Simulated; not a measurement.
# O4IPrBi2, a composed functional: a self-consistent calculation at fixed positions

Program: an electronic-structure code (development build), plane waves with its own PAW datasets. The cell is a slab in vacuum. It was generated, and needn't be a real material.

## Input

Lengths are in Å, energies in eV and positions fractional. Keys for the starting density, mixing and convergence are left out.

```yaml
crystal:
  lattice:
    - [4.040874, 0.0, 0.0]
    - [0.061918, -10.873341, 0.0]
    - [0.0, 0.0, 15.357535]
  atoms:
    - { symbol: O, position: [0.534928, 0.005108, 0.232396] }
    - { symbol: O, position: [0.024385, 0.91834, 0.10004] }
    - { symbol: O, position: [0.5204, 0.249576, 0.159014] }
    - { symbol: O, position: [0.944114, 0.180562, 0.034151] }
    - { symbol: I, position: [0.009852, 0.540114, 0.067047] }
    - { symbol: Pr, position: [0.01954, 0.141522, 0.193441] }
    - { symbol: Bi, position: [0.498917, 0.823783, 0.130863] }
    - { symbol: Bi, position: [0.493787, 0.266411, 0.004501] }
kpoints:
  mp_grid: { grid: [5, 2, 1], shift: [0.0, 0.5, 0.0] }
magnetization:
  spin_polarized: true
scf:
  occupations: { method: fermi_dirac, width: 0.0223 }
hamiltonian:
  pseudopotentials: { kind: paw }
  xc: { exchange: r2scan, correlation: pbe }
basis:
  ecutwfc: 500
```

## Result

- Free energy: -41567.9222 eV per cell, -5195.9903 eV per atom (its zero depends on the PAW datasets)
- Energy extrapolated to zero smearing: -41567.9222 eV per cell
- Valence electrons: 84
- k-points at the start of the run: 5
- Spin: collinear
- Total spin moment of the cell: about 2.0 μB

Electrons near each atom are the smooth valence density's integral over a sphere (radii in Å: O 0.95, I 1.40, Pr 1.40, Bi 1.40). The spheres may overlap, only waves up to 11 Å⁻¹ are summed, and the values aren't ionic charges. The spin moments are the program's own, from other spheres that don't overlap.

| Atom | Electrons | Spin moment, μB |
|---|---|---|
| O 1 | 5.52 | -0.05 |
| O 2 | 5.55 | -0.01 |
| O 3 | 5.61 | -0.04 |
| O 4 | 5.65 | -0.01 |
| I 5 | 15.06 | 0.00 |
| Pr 6 | 10.27 | 1.95 |
| Bi 7 | 12.46 | 0.00 |
| Bi 8 | 12.55 | 0.00 |

Long-wave Fourier components of the smooth valence density, as the integral over the cell of the density times exp(-iG·r), in electrons:

| h k l | d, Å | Re | Im |
|---|---|---|---|
| 0 0 1 | 15.357 | 58.5 | -45.3 |
| 0 1 0 | 10.873 | 10.2 | -15.1 |
| 0 1 1 | 8.874 | -4.54 | -25.1 |
| 0 1 -1 | 8.874 | 1.18 | 3.52 |
| 0 0 2 | 7.679 | 13.2 | -47.5 |
| 0 1 2 | 6.272 | -15.2 | -11.8 |
| 0 1 -2 | 6.272 | -21.1 | -0.07 |
| 0 2 0 | 5.437 | -8.18 | -4.29 |
| 0 2 1 | 5.125 | -11.6 | -1.22 |
| 0 2 -1 | 5.125 | -5.99 | -1.27 |
| 0 0 3 | 5.119 | -6.08 | -21.2 |
| 0 1 3 | 4.631 | -4.46 | 0.84 |
| 0 1 -3 | 4.631 | -25.5 | -22.0 |
| 0 2 2 | 4.437 | -5.42 | 3.46 |

This state isn't known to be the ground state. An open f shell has many self-consistent states, and a run often ends in a higher one.
